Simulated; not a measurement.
# NdS2, a composed functional: a self-consistent calculation at fixed positions

Program: an electronic-structure code (development build), plane waves with its own PAW datasets. The system is an isolated atom, molecule or cluster in a periodic box.

## Input

Lengths are in Å, energies in eV and positions fractional. Keys for the starting density, mixing and convergence are left out.

```yaml
crystal:
  lattice:
    - [13.485626, 0.0, 0.0]
    - [0.0, 12.728904, 0.0]
    - [0.0, 0.0, 10.784393]
  atoms:
    - { symbol: Nd, position: [0.505549691, 0.496630715, 0.498944074], spin: 3 }
    - { symbol: S, position: [0.362955045, 0.384532419, 0.453866627] }
    - { symbol: S, position: [0.637044955, 0.615467581, 0.546133373] }
kpoints:
  mp_grid: { grid: [1, 1, 1], shift: [0.0, 0.0, 0.0] }
magnetization:
  spin_polarized: true
scf:
  occupations: { method: methfessel_paxton, width: 0.0619 }
hamiltonian:
  pseudopotentials: { kind: paw }
  xc: { exchange: { slater: 0.24, rpw86: 0.76 }, correlation: pbe }
basis:
  ecutwfc: 420
```

## Result

- Free energy: -9116.9603 eV per cell, -3038.9868 eV per atom (its zero depends on the PAW datasets)
- Energy extrapolated to zero smearing: -9116.9603 eV per cell
- Valence electrons: 26
- k-points at the start of the run: 1
- Spin: collinear
- Total spin moment of the cell: about 2.0 μB

Electrons near each atom are the smooth valence density's integral over a sphere (radii in Å: Nd 1.40, S 1.32). The spheres may overlap, only waves up to 11 Å⁻¹ are summed, and the values aren't ionic charges. The spin moments are the program's own, from other spheres that don't overlap.

| Atom | Electrons | Spin moment, μB |
|---|---|---|
| Nd 1 | 11.74 | 2.74 |
| S 2 | 5.20 | -0.30 |
| S 3 | 5.25 | -0.27 |

Long-wave Fourier components of the smooth valence density, as its integral over the cell times exp(-iG·r), in electrons:

| h k l | d, Å | Re | Im |
|---|---|---|---|
| 1 0 0 | 13.486 | -20.6 | 0.42 |
| 0 1 0 | 12.729 | -21.7 | -0.26 |
| 0 0 1 | 10.784 | -23.9 | -0.08 |
| 1 1 0 | 9.257 | 11.8 | -0.15 |
| 1 -1 0 | 9.257 | 23.7 | -0.67 |
| 1 0 1 | 8.422 | 16.6 | -0.32 |
| 1 0 -1 | 8.422 | 21.6 | -0.48 |
| 0 1 1 | 8.228 | 17.9 | 0.32 |
| 0 1 -1 | 8.228 | 22.2 | 0.17 |
| 1 1 1 | 7.024 | -8.01 | 0.08 |
| 1 1 -1 | 7.024 | -14.4 | 0.23 |
| 1 -1 1 | 7.024 | -21.4 | 0.56 |
| 1 -1 -1 | 7.024 | -22.2 | 0.71 |
| 2 0 0 | 6.743 | 9.60 | -0.76 |

This state isn't known to be the ground state.
